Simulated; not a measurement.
# Na2Pt4, PBE: a self-consistent calculation at fixed positions

Program: an electronic-structure code (development build), plane waves with its own PAW datasets. The cell is a known structure type with other elements put in, then strained and with its atoms displaced. It was generated, and needn't be a real material.

## Input

Lengths are in Å, energies in eV and positions fractional. Keys for the starting density, mixing and convergence are left out.

```yaml
crystal:
  lattice:
    - [-0.005468, 3.955443, 3.894141]
    - [3.791526, 0.089875, 3.798797]
    - [3.864623, 3.933196, 0.016778]
  atoms:
    - { symbol: Na, position: [0.955096, 0.049469, 0.998242] }
    - { symbol: Na, position: [0.22975, 0.298278, 0.238692] }
    - { symbol: Pt, position: [0.62634, 0.659608, 0.588482] }
    - { symbol: Pt, position: [0.174918, 0.565565, 0.610982] }
    - { symbol: Pt, position: [0.602435, 0.608118, 0.162721] }
    - { symbol: Pt, position: [0.615952, 0.1344, 0.613168] }
kpoints:
  mp_grid: { grid: [4, 4, 4], shift: [0.5, 0.5, 0.5] }
magnetization:
  spin_polarized: false
scf:
  occupations: { method: fermi_dirac }
  lower_state_search: "off"
hamiltonian:
  pseudopotentials: { kind: paw }
  xc: pbe
basis:
  ecutwfc: 420
```

## Result

- Free energy: -53065.3342 eV per cell, -8844.2224 eV per atom (its zero depends on the PAW datasets)
- Energy extrapolated to zero smearing: -53065.2811 eV per cell
- Valence electrons: 90
- k-points at the start of the run: 32
- Spin: not polarised

Electrons near each atom are the smooth valence density's integral over a sphere (radii in Å: Na 1.40, Pt 1.40). The spheres may overlap, only waves up to 11 Å⁻¹ are summed, and the values aren't ionic charges.

| Atom | Electrons |
|---|---|
| Na 1 | 8.35 |
| Na 2 | 8.35 |
| Pt 3 | 16.95 |
| Pt 4 | 17.14 |
| Pt 5 | 17.11 |
| Pt 6 | 17.15 |

Long-wave Fourier components of the smooth valence density, as its integral over the cell times exp(-iG·r), in electrons:

| h k l | d, Å | Re | Im |
|---|---|---|---|
| 1 0 0 | 4.499 | -17.1 | 10.0 |
| 1 1 1 | 4.489 | -9.22 | -14.7 |
| 0 0 1 | 4.465 | -18.1 | 6.19 |
| 0 1 0 | 4.353 | -17.0 | 6.15 |
| 1 0 1 | 3.898 | 8.66 | 0.71 |
| 1 1 0 | 3.836 | -0.35 | 1.76 |
| 0 1 1 | 3.830 | 7.36 | 0.78 |
| 2 1 1 | 2.775 | 12.4 | 6.41 |
| 1 1 2 | 2.757 | 12.8 | 3.50 |
| 1 0 -1 | 2.739 | 13.6 | -0.18 |
| 1 -1 0 | 2.708 | 13.0 | 13.7 |
| 0 1 -1 | 2.695 | 11.1 | -7.79 |
| 1 2 1 | 2.683 | 10.5 | 3.30 |
| 2 1 2 | 2.369 | 17.1 | -16.9 |

This state isn't known to be the ground state.
